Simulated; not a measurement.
# F6In2, B3LYP5: a self-consistent calculation at fixed positions

Program: an electronic-structure code (development build), plane waves with its own PAW datasets. The cell is strained, with displaced atoms. It was generated, and needn't be a real material.

## Input

Lengths are in Å, energies in eV and positions fractional. Keys for the starting density, mixing and convergence are left out.

```yaml
crystal:
  lattice:
    - [1.397778, -4.3122, 0.046233]
    - [-0.031843, 2.407495, -4.046676]
    - [6.010887, 4.270176, -0.010709]
  atoms:
    - { symbol: F, position: [0.827783, 0.792231, 0.738282] }
    - { symbol: F, position: [0.346751, 0.364491, 0.758491] }
    - { symbol: F, position: [0.615276, 0.108219, 0.755481] }
    - { symbol: F, position: [0.160287, 0.269429, 0.255665] }
    - { symbol: F, position: [0.762923, 0.61855, 0.241297] }
    - { symbol: F, position: [0.352792, 0.834236, 0.303966] }
    - { symbol: In, position: [0.039277, 0.086965, 0.010848] }
    - { symbol: In, position: [0.531395, 0.469404, 0.485028] }
kpoints:
  mp_grid: { grid: [3, 3, 2], shift: [0, 0, 0] }
magnetization:
  spin_polarized: false
scf:
  occupations: { method: fermi_dirac, width: 0.0814 }
hamiltonian:
  pseudopotentials: { kind: paw }
  xc: b3lyp5
basis:
  ecutwfc: 420
```

## Result

The hybrid ran on the mesh above. Its free energy and density were then corrected to a 5×5×3 mesh, by adding the change that a BLYP run showed between the two meshes.

- Free energy: -16069.8929 eV per cell, -2008.7366 eV per atom (its zero depends on the PAW datasets)
- Valence electrons: 68
- k-points at the start of the run: 10
- Spin: not polarised

Electrons near each atom are the smooth valence density's integral over a sphere (radii in Å: F 0.96, In 1.40). The spheres may overlap, only waves up to 11 Å⁻¹ are summed, and the values aren't ionic charges.

| Atom | Electrons |
|---|---|
| F 1 | 6.66 |
| F 2 | 6.68 |
| F 3 | 6.67 |
| F 4 | 6.77 |
| F 5 | 6.71 |
| F 6 | 6.69 |
| In 7 | 10.99 |
| In 8 | 11.16 |

Long-wave Fourier components of the smooth valence density, as its integral over the cell times exp(-iG·r), in electrons:

| h k l | d, Å | Re | Im |
|---|---|---|---|
| 0 0 1 | 6.929 | -2.07 | -1.33 |
| 0 1 0 | 4.024 | -0.94 | -5.43 |
| 1 -1 -1 | 3.907 | 2.06 | 3.53 |
| 1 0 0 | 3.865 | -5.25 | 0.08 |
| 0 1 1 | 3.774 | 19.5 | -0.07 |
| 1 -1 0 | 3.754 | 24.5 | -1.34 |
| 1 0 -1 | 3.679 | 25.1 | 2.95 |
| 0 0 2 | 3.465 | -18.2 | 4.14 |
| 0 1 -1 | 3.245 | 8.15 | -9.27 |
| 1 0 1 | 3.136 | 8.04 | -6.64 |
| 1 -1 -2 | 3.136 | 5.98 | 3.97 |
| 1 -1 1 | 2.910 | 1.84 | 6.11 |
| 0 1 2 | 2.883 | -1.40 | -5.07 |
| 1 0 -2 | 2.857 | -0.31 | 3.50 |

This state isn't known to be the ground state.
